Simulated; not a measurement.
# Au2CeIn, PBE: a self-consistent calculation at fixed positions

Program: an electronic-structure code (development build), plane waves with its own PAW datasets. The cell is a known structure type with other elements put in, then strained and with its atoms displaced. It was generated, and needn't be a real material.

## Input

Lengths are in Å, energies in eV and positions fractional. Keys for the starting density, mixing and convergence are left out.

```yaml
crystal:
  lattice:
    - [0.025529, 3.601327, 3.631765]
    - [3.521581, 0.104578, 3.552716]
    - [3.662262, 3.662959, -0.036103]
  atoms:
    - { symbol: Au, position: [0.187287, 0.229478, 0.297597] }
    - { symbol: Au, position: [0.78315, 0.757092, 0.749904] }
    - { symbol: Ce, position: [0.458474, 0.575116, 0.449174] }
    - { symbol: In, position: [0.025017, 0.017111, 0.006441] }
kpoints:
  mp_grid: { grid: [4, 5, 4], shift: [0.0, 0.5, 0.0] }
magnetization:
  spin_polarized: false
scf:
  occupations: { method: fermi_dirac }
  lower_state_search: "off"
hamiltonian:
  pseudopotentials: { kind: paw }
  xc: pbe
basis:
  ecutwfc: 420
```

## Result

- Free energy: -38473.8946 eV per cell, -9618.4737 eV per atom (its zero depends on the PAW datasets)
- Energy extrapolated to zero smearing: -38473.7846 eV per cell
- Valence electrons: 63
- k-points at the start of the run: 42
- Spin: not polarised

Electrons near each atom are the smooth valence density's integral over a sphere (radii in Å: Au 1.40, Ce 1.40, In 1.40). The spheres may overlap, only waves up to 11 Å⁻¹ are summed, and the values aren't ionic charges.

| Atom | Electrons |
|---|---|
| Au 1 | 17.93 |
| Au 2 | 17.87 |
| Ce 3 | 9.43 |
| In 4 | 11.44 |

Long-wave Fourier components of the smooth valence density, as its integral over the cell times exp(-iG·r), in electrons:

| h k l | d, Å | Re | Im |
|---|---|---|---|
| 0 0 1 | 4.236 | -1.51 | -1.99 |
| 1 1 1 | 4.180 | -4.81 | -3.56 |
| 1 0 0 | 4.139 | 11.3 | -2.50 |
| 0 1 0 | 4.020 | 5.78 | 2.22 |
| 1 1 0 | 3.609 | -10.5 | -6.91 |
| 1 0 1 | 3.577 | -13.1 | 3.09 |
| 0 1 1 | 3.575 | -12.2 | 0.67 |
| 1 1 2 | 2.590 | 29.1 | -4.06 |
| 1 0 -1 | 2.582 | 27.4 | 3.38 |
| 2 1 1 | 2.557 | 25.8 | -0.35 |
| 0 1 -1 | 2.524 | 27.2 | 0.97 |
| 1 2 1 | 2.499 | 27.0 | -3.08 |
| 1 -1 0 | 2.471 | 27.0 | 2.59 |
| 0 1 2 | 2.203 | 6.45 | -2.25 |

This state isn't known to be the ground state.
